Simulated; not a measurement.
# Se6KRb2Bi, PBE: a self-consistent calculation at fixed positions

Program: an electronic-structure code (development build), plane waves with its own PAW datasets. The cell is a known structure type with other elements put in, then strained and with its atoms displaced. It was generated, and needn't be a real material.

## Input

Lengths are in Å, energies in eV and positions fractional. Keys for the starting density, mixing and convergence are left out.

```yaml
crystal:
  lattice:
    - [-0.007779, 5.364079, 5.364196]
    - [5.34058, -0.012872, 5.369289]
    - [5.346351, 5.374943, -0.018643]
  atoms:
    - { symbol: Se, position: [0.78109, 0.228479, 0.220297] }
    - { symbol: Se, position: [0.230405, 0.752847, 0.244792] }
    - { symbol: Se, position: [0.227575, 0.756285, 0.779051] }
    - { symbol: Se, position: [0.761414, 0.241157, 0.76732] }
    - { symbol: Se, position: [0.226283, 0.236254, 0.764016] }
    - { symbol: Se, position: [0.772571, 0.754487, 0.250533] }
    - { symbol: K, position: [0.499499, 0.495185, 0.49293] }
    - { symbol: Rb, position: [0.255809, 0.244289, 0.245915] }
    - { symbol: Rb, position: [0.74227, 0.741267, 0.758451] }
    - { symbol: Bi, position: [0.029639, 0.97368, 0.99662] }
kpoints:
  mp_grid: { grid: [3, 3, 3], shift: [0.0, 0.5, 0.5] }
magnetization:
  spin_polarized: false
scf:
  occupations: { method: fermi_dirac }
  lower_state_search: "off"
hamiltonian:
  pseudopotentials: { kind: paw }
  xc: pbe
basis:
  ecutwfc: 420
```

## Result

- Free energy: -53283.4598 eV per cell, -5328.3460 eV per atom (its zero depends on the PAW datasets)
- Energy extrapolated to zero smearing: -53283.3211 eV per cell
- Valence electrons: 138
- k-points at the start of the run: 14
- Spin: not polarised

Electrons near each atom are the smooth valence density's integral over a sphere (radii in Å: Se 1.40, K 1.40, Rb 1.40, Bi 1.40). The spheres may overlap, only waves up to 11 Å⁻¹ are summed, and the values aren't ionic charges.

| Atom | Electrons |
|---|---|
| Se 1 | 14.88 |
| Se 2 | 15.04 |
| Se 3 | 15.11 |
| Se 4 | 14.85 |
| Se 5 | 14.98 |
| Se 6 | 14.91 |
| K 7 | 8.02 |
| Rb 8 | 7.47 |
| Rb 9 | 7.47 |
| Bi 10 | 13.29 |

Long-wave Fourier components of the smooth valence density, as its integral over the cell times exp(-iG·r), in electrons:

| h k l | d, Å | Re | Im |
|---|---|---|---|
| 0 0 1 | 6.210 | 14.1 | -0.20 |
| 0 1 0 | 6.201 | 9.83 | 2.03 |
| 1 0 0 | 6.194 | 15.9 | -2.40 |
| 1 1 1 | 6.181 | 16.5 | -0.53 |
| 1 1 0 | 5.376 | 34.0 | 0.22 |
| 1 0 1 | 5.376 | 33.5 | -3.04 |
| 0 1 1 | 5.347 | 34.3 | -0.05 |
| 0 1 -1 | 3.810 | 1.58 | -0.19 |
| 1 0 -1 | 3.796 | 3.17 | -0.99 |
| 2 1 1 | 3.793 | 3.00 | -1.51 |
| 1 -1 0 | 3.792 | 1.85 | -2.93 |
| 1 1 2 | 3.791 | 2.71 | -0.05 |
| 1 2 1 | 3.787 | 2.21 | 1.65 |
| 1 1 -1 | 3.246 | 2.92 | -0.62 |

This state isn't known to be the ground state.
